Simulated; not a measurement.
# Ba2WO6Fe, PBE: a self-consistent calculation at fixed positions

Program: an electronic-structure code (development build), plane waves with its own PAW datasets. The cell is strained, with displaced atoms. It was generated, and needn't be a real material.

## Input

Lengths are in Å, energies in eV and positions fractional. Keys for the starting density, mixing and convergence are left out.

```yaml
crystal:
  lattice:
    - [0.034068, 4.193752, 4.190535]
    - [3.970482, 0.075045, 4.149558]
    - [4.052105, 4.234397, -0.006577]
  atoms:
    - { symbol: Ba, position: [0.247742, 0.245674, 0.262493] }
    - { symbol: Ba, position: [0.755851, 0.764083, 0.729976] }
    - { symbol: W, position: [0.000476, 0.990733, 0.010198] }
    - { symbol: O, position: [0.768057, 0.231974, 0.232582] }
    - { symbol: O, position: [0.23081, 0.784315, 0.234159] }
    - { symbol: O, position: [0.238217, 0.770297, 0.758934] }
    - { symbol: O, position: [0.763037, 0.228844, 0.767271] }
    - { symbol: O, position: [0.242138, 0.215198, 0.764133] }
    - { symbol: O, position: [0.781142, 0.758216, 0.239152] }
    - { symbol: Fe, position: [0.49979, 0.500612, 0.498904] }
kpoints:
  mp_grid: { grid: [4, 4, 4], shift: [0.0, 0.5, 0.0] }
magnetization:
  spin_polarized: false
scf:
  occupations: { method: fermi_dirac }
  lower_state_search: "off"
hamiltonian:
  pseudopotentials: { kind: paw }
  xc: pbe
basis:
  ecutwfc: 420
```

## Result

- Free energy: -30175.9265 eV per cell, -3017.5927 eV per atom (its zero depends on the PAW datasets)
- Energy extrapolated to zero smearing: -30175.8788 eV per cell
- Valence electrons: 86
- k-points at the start of the run: 32
- Spin: not polarised

Electrons near each atom are the smooth valence density's integral over a sphere (radii in Å: Ba 1.40, W 1.40, O 0.95, Fe 1.40). The spheres may overlap, only waves up to 11 Å⁻¹ are summed, and the values aren't ionic charges.

| Atom | Electrons |
|---|---|
| Ba 1 | 7.39 |
| Ba 2 | 7.39 |
| W 3 | 13.66 |
| O 4 | 5.76 |
| O 5 | 5.72 |
| O 6 | 5.73 |
| O 7 | 5.67 |
| O 8 | 5.70 |
| O 9 | 5.73 |
| Fe 10 | 15.30 |

Long-wave Fourier components of the smooth valence density, as its integral over the cell times exp(-iG·r), in electrons:

| h k l | d, Å | Re | Im |
|---|---|---|---|
| 0 0 1 | 4.799 | -1.80 | -0.70 |
| 1 1 1 | 4.787 | 0.32 | -0.15 |
| 1 0 0 | 4.734 | 0.34 | -0.16 |
| 0 1 0 | 4.671 | 1.89 | 0.61 |
| 1 0 1 | 4.175 | 22.3 | -1.62 |
| 1 1 0 | 4.173 | 22.4 | 0.34 |
| 0 1 1 | 3.993 | 22.2 | 0.14 |
| 2 1 1 | 2.964 | 16.5 | 0.29 |
| 0 1 -1 | 2.939 | 16.3 | -0.42 |
| 1 1 2 | 2.928 | 15.9 | -0.40 |
| 1 0 -1 | 2.902 | 15.9 | 1.30 |
| 1 2 1 | 2.868 | 15.9 | -1.19 |
| 1 -1 0 | 2.846 | 15.6 | -2.00 |
| 2 1 2 | 2.530 | -4.25 | -0.70 |

This state isn't known to be the ground state.
